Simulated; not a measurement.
# LuSi2Ru2, a composed functional: a self-consistent calculation at fixed positions

Program: an electronic-structure code (development build), plane waves with its own PAW datasets. The cell matches entry 1538190 of the Crystallography Open Database, at 0.979 times its volume per atom.

## Input

Lengths are in Å, energies in eV and positions fractional. Keys for the starting density, mixing and convergence are left out.

```yaml
crystal:
  lattice:
    - [-2.05358262, 2.05358262, 4.67596348]
    - [2.05358262, -2.05358262, 4.67596348]
    - [2.05358262, 2.05358262, -4.67596348]
  atoms:
    - { symbol: Lu, position: [0.0, 0.0, 0.0] }
    - { symbol: Si, position: [0.378, 0.378, 0.0] }
    - { symbol: Si, position: [0.622, 0.622, 0.0] }
    - { symbol: Ru, position: [0.75, 0.25, 0.5], spin: 2.0 }
    - { symbol: Ru, position: [0.25, 0.75, 0.5], spin: 2.0 }
kpoints:
  mp_grid: { grid: [3, 3, 4], shift: [0, 0, 0] }
magnetization:
  spin_polarized: true
scf:
  occupations: { method: fermi_dirac }
hamiltonian:
  pseudopotentials: { kind: paw }
  xc:
    exchange: pbe
    correlation: pbe
    exx: { coeff: 0.202, omega: 0.277 }
basis:
  ecutwfc: 420
```

## Result

The hybrid ran on the mesh above. Its free energy and density were then corrected to a 5×5×6 mesh, by adding the change that a PBE run showed between the two meshes.

- Free energy: -27769.4099 eV per cell, -5553.8820 eV per atom (its zero depends on the PAW datasets)
- Valence electrons: 65
- k-points at the start of the run: 14
- Spin: collinear, with every site's spin moment under 0.01 μB

Electrons near each atom are the smooth valence density's integral over a sphere (radii in Å: Lu 1.40, Si 1.40, Ru 1.40). The spheres may overlap, only waves up to 11 Å⁻¹ are summed, and the values aren't ionic charges.

| Atom | Electrons |
|---|---|
| Lu 1 | 22.81 |
| Si 2 | 4.13 |
| Si 3 | 4.13 |
| Ru 4 | 15.55 |
| Ru 5 | 15.55 |

Long-wave Fourier components of the smooth valence density, as its integral over the cell times exp(-iG·r), in electrons:

| h k l | d, Å | Re | Im |
|---|---|---|---|
| 1 1 -1 | 4.676 | -4.82 | 0.00 |
| 0 1 0 | 3.760 | 16.7 | 0.00 |
| 0 1 -1 | 3.760 | 16.6 | 0.00 |
| 1 0 0 | 3.760 | 16.7 | 0.00 |
| 1 0 -1 | 3.760 | 16.6 | 0.00 |
| 1 -1 0 | 2.904 | 0.03 | 0.00 |
| 1 2 -2 | 2.483 | 15.8 | 0.00 |
| 1 2 -1 | 2.483 | 15.8 | 0.00 |
| 2 1 -2 | 2.483 | 15.8 | 0.00 |
| 2 1 -1 | 2.483 | 15.8 | 0.00 |
| 0 2 -1 | 2.467 | 30.7 | 0.00 |
| 1 1 0 | 2.467 | 30.8 | 0.00 |
| 1 1 -2 | 2.467 | 30.8 | 0.00 |
| 2 0 -1 | 2.467 | 30.7 | 0.00 |

This state isn't known to be the ground state.
